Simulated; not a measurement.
# V2H, a composed functional: a self-consistent calculation at fixed positions

Program: an electronic-structure code (development build), plane waves with its own PAW datasets. The cell is a known structure type with other elements put in, at an estimated volume. It was generated, and needn't be a real material.

## Input

Lengths are in Å, energies in eV and positions fractional. Keys for the starting density, mixing and convergence are left out.

```yaml
crystal:
  lattice:
    - [2.825486, 0.0, 0.0]
    - [-1.412743, 2.446945, 0.0]
    - [0.0, 0.0, 4.599382]
  atoms:
    - { symbol: V, position: [0.6667, 0.3333, 0.803], spin: 2.0 }
    - { symbol: V, position: [0.3333, 0.6667, 0.254], spin: 2.0 }
    - { symbol: H, position: [0.0, 0.0, 0.027] }
kpoints:
  mp_grid: { grid: [7, 7, 4], shift: [0, 0, 0] }
magnetization:
  spin_polarized: true
scf:
  occupations: { method: fermi_dirac }
hamiltonian:
  pseudopotentials: { kind: paw }
  xc:
    exchange: pbe
    correlation: pbe
    exx: { coeff: 0.165, omega: 0.136 }
basis:
  ecutwfc: 420
```

## Result

- Free energy: -5838.3924 eV per cell, -1946.1308 eV per atom (its zero depends on the PAW datasets)
- Energy extrapolated to zero smearing: -5838.3829 eV per cell
- Valence electrons: 27
- k-points at the start of the run: 60
- Spin: collinear
- Total spin moment of the cell: about 3.3 μB

Electrons near each atom are the smooth valence density's integral over a sphere (radii in Å: V 1.40, H 0.66). The spheres may overlap, only waves up to 11 Å⁻¹ are summed, and the values aren't ionic charges. The spin moments are the program's own, from other spheres that don't overlap.

| Atom | Electrons | Spin moment, μB |
|---|---|---|
| V 1 | 12.36 | 1.06 |
| V 2 | 12.35 | 1.07 |
| H 3 | 0.75 | 0.05 |

Long-wave Fourier components of the smooth valence density, as its integral over the cell times exp(-iG·r), in electrons:

| h k l | d, Å | Re | Im |
|---|---|---|---|
| 0 0 1 | 4.599 | 3.99 | -0.71 |
| 1 0 0 | 2.447 | -6.48 | 0.00 |
| 0 1 0 | 2.447 | -6.48 | 0.00 |
| 1 -1 0 | 2.447 | -6.48 | 0.00 |
| 0 0 2 | 2.300 | -11.2 | 4.22 |
| 1 0 1 | 2.160 | -10.9 | 1.98 |
| 1 0 -1 | 2.160 | 9.79 | 1.77 |
| 0 1 1 | 2.160 | 9.79 | -1.77 |
| 0 1 -1 | 2.160 | -10.9 | -1.98 |
| 1 -1 1 | 2.160 | 9.78 | -1.77 |
| 1 -1 -1 | 2.160 | -10.9 | -1.98 |
| 1 0 2 | 1.676 | 2.16 | -0.80 |
| 1 0 -2 | 1.676 | 6.51 | 2.43 |
| 0 1 2 | 1.676 | 6.51 | -2.43 |

This state isn't known to be the ground state.
